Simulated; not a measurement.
# FeKRb2F6, r2SCAN +U: a self-consistent calculation at fixed positions

Program: an electronic-structure code (development build), plane waves with its own PAW datasets. The cell is a known structure type with other elements put in, at an estimated volume. It was generated, and needn't be a real material.

## Input

Lengths are in Å, energies in eV and positions fractional. Keys for the starting density, mixing and convergence are left out.

```yaml
crystal:
  lattice:
    - [0.0, 4.49603889, 4.49603889]
    - [4.49603889, 0.0, 4.49603889]
    - [4.49603889, 4.49603889, 0.0]
  atoms:
    - { symbol: Fe, position: [0.0, 0.0, 0.0] }
    - { symbol: K, position: [0.5, 0.5, 0.5] }
    - { symbol: Rb, position: [0.25, 0.25, 0.25] }
    - { symbol: Rb, position: [0.75, 0.75, 0.75] }
    - { symbol: F, position: [0.773, 0.227, 0.227] }
    - { symbol: F, position: [0.227, 0.773, 0.227] }
    - { symbol: F, position: [0.227, 0.773, 0.773] }
    - { symbol: F, position: [0.773, 0.227, 0.773] }
    - { symbol: F, position: [0.227, 0.227, 0.773] }
    - { symbol: F, position: [0.773, 0.773, 0.227] }
kpoints:
  mp_grid: { grid: [4, 4, 4], shift: [0.0, 0.0, 0.0] }
magnetization:
  spin_polarized: false
scf:
  occupations: { method: fermi_dirac, width: 0.0153 }
  lower_state_search: "off"
hamiltonian:
  pseudopotentials: { kind: paw }
  xc: r2scan
  hubbard:
    projectors: all-electron-ortho-atomic
    sites: [{ species: Fe, l: d, u: 6.24, j: 0.83 }]
basis:
  ecutwfc: 500
```

## Result

- Free energy: -17447.9725 eV per cell, -1744.7972 eV per atom (its zero depends on the PAW datasets)
- Energy extrapolated to zero smearing: -17447.9603 eV per cell
- Valence electrons: 85
- k-points at the start of the run: 8
- Spin: not polarised

Electrons near each atom are the smooth valence density's integral over a sphere (radii in Å: Fe 1.40, K 1.40, Rb 1.40, F 0.96). The spheres may overlap, only waves up to 11 Å⁻¹ are summed, and the values aren't ionic charges.

| Atom | Electrons |
|---|---|
| Fe 1 | 15.44 |
| K 2 | 7.97 |
| Rb 3 | 7.43 |
| Rb 4 | 7.43 |
| F 5 | 6.68 |
| F 6 | 6.68 |
| F 7 | 6.68 |
| F 8 | 6.68 |
| F 9 | 6.68 |
| F 10 | 6.68 |

Eigenvalues of the Hubbard occupation matrices (for one spin):

- Fe 1 3d: 0.15 0.15 0.92 0.92 0.92

Long-wave Fourier components of the smooth valence density, as its integral over the cell times exp(-iG·r), in electrons:

| h k l | d, Å | Re | Im |
|---|---|---|---|
| 0 0 1 | 5.192 | 12.3 | 0.00 |
| 0 1 0 | 5.192 | 12.3 | 0.00 |
| 1 0 0 | 5.192 | 12.3 | 0.00 |
| 1 1 1 | 5.192 | 12.3 | 0.00 |
| 0 1 1 | 4.496 | 21.1 | 0.00 |
| 1 0 1 | 4.496 | 21.1 | 0.00 |
| 1 1 0 | 4.496 | 21.1 | 0.00 |
| 0 1 -1 | 3.179 | 15.4 | 0.00 |
| 1 0 -1 | 3.179 | 15.4 | 0.00 |
| 1 1 2 | 3.179 | 15.4 | 0.00 |
| 1 2 1 | 3.179 | 15.4 | 0.00 |
| 1 -1 0 | 3.179 | 15.4 | 0.00 |
| 2 1 1 | 3.179 | 15.4 | 0.00 |
| 0 1 2 | 2.711 | 4.57 | 0.00 |

A later search on this cell and these settings reached a state 21 meV per atom lower, so the state above isn't the ground state.
